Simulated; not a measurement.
# Ga4Na4As8K8, PBE: a self-consistent calculation at fixed positions

Program: an electronic-structure code (development build), plane waves with its own PAW datasets. The cell is disordered. It was generated, and needn't be a real material.

## Input

Lengths are in Å, energies in eV and positions fractional. Keys for the starting density, mixing and convergence are left out.

```yaml
crystal:
  lattice:
    - [7.674081, 0.638764, -0.117717]
    - [-0.633502, 9.070768, 0.206852]
    - [-0.077971, 0.367727, 10.752869]
  atoms:
    - { symbol: Ga, position: [0.99307, 0.578106, 0.495174] }
    - { symbol: Ga, position: [0.110088, 0.566361, 0.074082] }
    - { symbol: Ga, position: [0.734054, 0.993632, 0.071843] }
    - { symbol: Ga, position: [0.30226, 0.394102, 0.239394] }
    - { symbol: Na, position: [0.06488, 0.169134, 0.142948] }
    - { symbol: Na, position: [0.927493, 0.158216, 0.761754] }
    - { symbol: Na, position: [0.373685, 0.571111, 0.458727] }
    - { symbol: Na, position: [0.705124, 0.389904, 0.580452] }
    - { symbol: As, position: [0.761223, 0.703994, 0.648058] }
    - { symbol: As, position: [0.043769, 0.474683, 0.733435] }
    - { symbol: As, position: [0.392804, 0.275231, 0.028947] }
    - { symbol: As, position: [0.706355, 0.718155, 0.402168] }
    - { symbol: As, position: [0.165291, 0.983532, 0.934151] }
    - { symbol: As, position: [0.650827, 0.021748, 0.59756] }
    - { symbol: As, position: [0.724894, 0.891527, 0.827764] }
    - { symbol: As, position: [0.397995, 0.007389, 0.141686] }
    - { symbol: K, position: [0.374524, 0.210677, 0.741833] }
    - { symbol: K, position: [0.773556, 0.398179, 0.975381] }
    - { symbol: K, position: [0.126167, 0.866989, 0.621845] }
    - { symbol: K, position: [0.424474, 0.611326, 0.803835] }
    - { symbol: K, position: [0.518723, 0.673397, 0.139531] }
    - { symbol: K, position: [0.085898, 0.237959, 0.459513] }
    - { symbol: K, position: [0.104207, 0.814724, 0.279832] }
    - { symbol: K, position: [0.646887, 0.178361, 0.322065] }
kpoints:
  mp_grid: { grid: [3, 2, 2], shift: [0.0, 0.5, 0.0] }
magnetization:
  spin_polarized: false
scf:
  occupations: { method: cold, width: 0.0501 }
  lower_state_search: "off"
hamiltonian:
  pseudopotentials: { kind: paw }
  xc: pbe
basis:
  ecutwfc: 420
```

## Result

- Free energy: -72228.2735 eV per cell, -3009.5114 eV per atom (its zero depends on the PAW datasets)
- Energy extrapolated to zero smearing: -72228.2731 eV per cell
- Valence electrons: 280
- k-points at the start of the run: 6
- Spin: not polarised

Electrons near each atom are the smooth valence density's integral over a sphere (radii in Å: Ga 1.40, Na 1.40, As 1.40, K 1.40). The spheres may overlap, only waves up to 11 Å⁻¹ are summed, and the values aren't ionic charges.

| Atom | Electrons |
|---|---|
| Ga 1 | 11.90 |
| Ga 2 | 11.66 |
| Ga 3 | 11.71 |
| Ga 4 | 11.86 |
| Na 5 | 8.34 |
| Na 6 | 8.32 |
| Na 7 | 8.29 |
| Na 8 | 8.30 |
| As 9 | 13.87 |
| As 10 | 13.86 |
| As 11 | 13.87 |
| As 12 | 13.86 |
| As 13 | 13.70 |
| As 14 | 13.80 |
| As 15 | 13.80 |
| As 16 | 13.89 |
| K 17 | 7.87 |
| K 18 | 7.86 |
| K 19 | 7.85 |
| K 20 | 7.86 |
| K 21 | 7.87 |
| K 22 | 7.86 |
| K 23 | 7.86 |
| K 24 | 7.86 |

Long-wave Fourier components of the smooth valence density, as its integral over the cell times exp(-iG·r), in electrons:

| h k l | d, Å | Re | Im |
|---|---|---|---|
| 0 0 1 | 10.739 | 7.13 | 9.64 |
| 0 1 0 | 9.079 | 3.67 | 4.29 |
| 1 0 0 | 7.699 | 3.19 | 6.75 |
| 0 1 1 | 7.139 | 21.7 | -21.4 |
| 0 1 -1 | 6.745 | 35.9 | -26.5 |
| 1 0 -1 | 6.319 | 18.6 | -51.9 |
| 1 0 1 | 6.198 | -41.1 | -13.9 |
| 1 1 0 | 5.913 | -42.9 | 23.6 |
| 1 -1 0 | 5.832 | 11.1 | 13.3 |
| 0 0 2 | 5.370 | 6.74 | -36.7 |
| 1 -1 -1 | 5.242 | 6.87 | 0.59 |
| 1 1 1 | 5.229 | 13.7 | -5.38 |
| 1 1 -1 | 5.133 | 2.26 | 5.89 |
| 1 -1 1 | 5.016 | 1.60 | -3.36 |

This state isn't known to be the ground state.
